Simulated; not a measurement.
# Sn8TeAu, a composed functional: a self-consistent calculation at fixed positions

Program: an electronic-structure code (development build), plane waves with its own PAW datasets. The cell is a crystal's, with a point defect. It was generated, and needn't be a real material.

## Input

Lengths are in Å, energies in eV and positions fractional. Keys for the starting density, mixing and convergence are left out.

```yaml
crystal:
  lattice:
    - [-6.692226, -0.01741, 0.019126]
    - [-0.01742, -6.66676, 0.021702]
    - [-0.00848, 3.313886, 6.036602]
  atoms:
    - { symbol: Sn, position: [0.830182, 0.781276, 0.236368] }
    - { symbol: Sn, position: [0.156627, 0.474502, 0.243458] }
    - { symbol: Sn, position: [0.678121, 0.262192, 0.228271] }
    - { symbol: Sn, position: [0.361211, 0.951773, 0.239567] }
    - { symbol: Te, position: [0.996908, 0.996946, 0.018496] }
    - { symbol: Au, position: [0.48038, 0.48582, 0.98457] }
    - { symbol: Sn, position: [0.651617, 0.699948, 0.714353] }
    - { symbol: Sn, position: [0.320355, 0.021698, 0.705328] }
    - { symbol: Sn, position: [0.847312, 0.187829, 0.709408] }
    - { symbol: Sn, position: [0.15454, 0.529954, 0.710126] }
kpoints:
  mp_grid: { grid: [3, 3, 3], shift: [0.5, 0.5, 0.5] }
magnetization:
  spin_polarized: false
scf:
  occupations: { method: fermi_dirac }
  lower_state_search: "off"
hamiltonian:
  pseudopotentials: { kind: paw }
  xc: { exchange: { slater: 0.4, pbe: 0.6 }, correlation: pbe }
basis:
  ecutwfc: 420
```

## Result

- Free energy: -67441.2617 eV per cell, -6744.1262 eV per atom (its zero depends on the PAW datasets)
- Energy extrapolated to zero smearing: -67441.1689 eV per cell
- Valence electrons: 147
- k-points at the start of the run: 14
- Spin: not polarised

Electrons near each atom are the smooth valence density's integral over a sphere (radii in Å: Sn 1.40, Te 1.40, Au 1.40). The spheres may overlap, only waves up to 11 Å⁻¹ are summed, and the values aren't ionic charges.

| Atom | Electrons |
|---|---|
| Sn 1 | 12.20 |
| Sn 2 | 12.16 |
| Sn 3 | 12.20 |
| Sn 4 | 12.19 |
| Te 5 | 14.25 |
| Au 6 | 17.81 |
| Sn 7 | 12.09 |
| Sn 8 | 12.14 |
| Sn 9 | 12.10 |
| Sn 10 | 12.14 |

Long-wave Fourier components of the smooth valence density, as its integral over the cell times exp(-iG·r), in electrons:

| h k l | d, Å | Re | Im |
|---|---|---|---|
| 1 0 0 | 6.692 | -1.88 | -0.84 |
| 0 0 1 | 6.047 | 22.2 | -1.29 |
| 0 1 0 | 5.854 | -1.02 | 1.14 |
| 0 1 -1 | 5.822 | -4.07 | 1.85 |
| 1 0 1 | 4.500 | -0.75 | -0.79 |
| 1 0 -1 | 4.474 | -6.48 | 1.38 |
| 1 1 0 | 4.422 | 11.3 | 2.35 |
| 1 1 -1 | 4.396 | 10.2 | 3.16 |
| 1 -1 0 | 4.390 | 8.53 | 5.30 |
| 1 -1 1 | 4.389 | 14.0 | 3.83 |
| 0 1 1 | 3.460 | -2.31 | -3.80 |
| 0 1 -2 | 3.440 | -3.00 | 3.24 |
| 2 0 0 | 3.346 | -7.29 | 3.20 |
| 0 2 -1 | 3.333 | -8.51 | 3.43 |

This state isn't known to be the ground state.
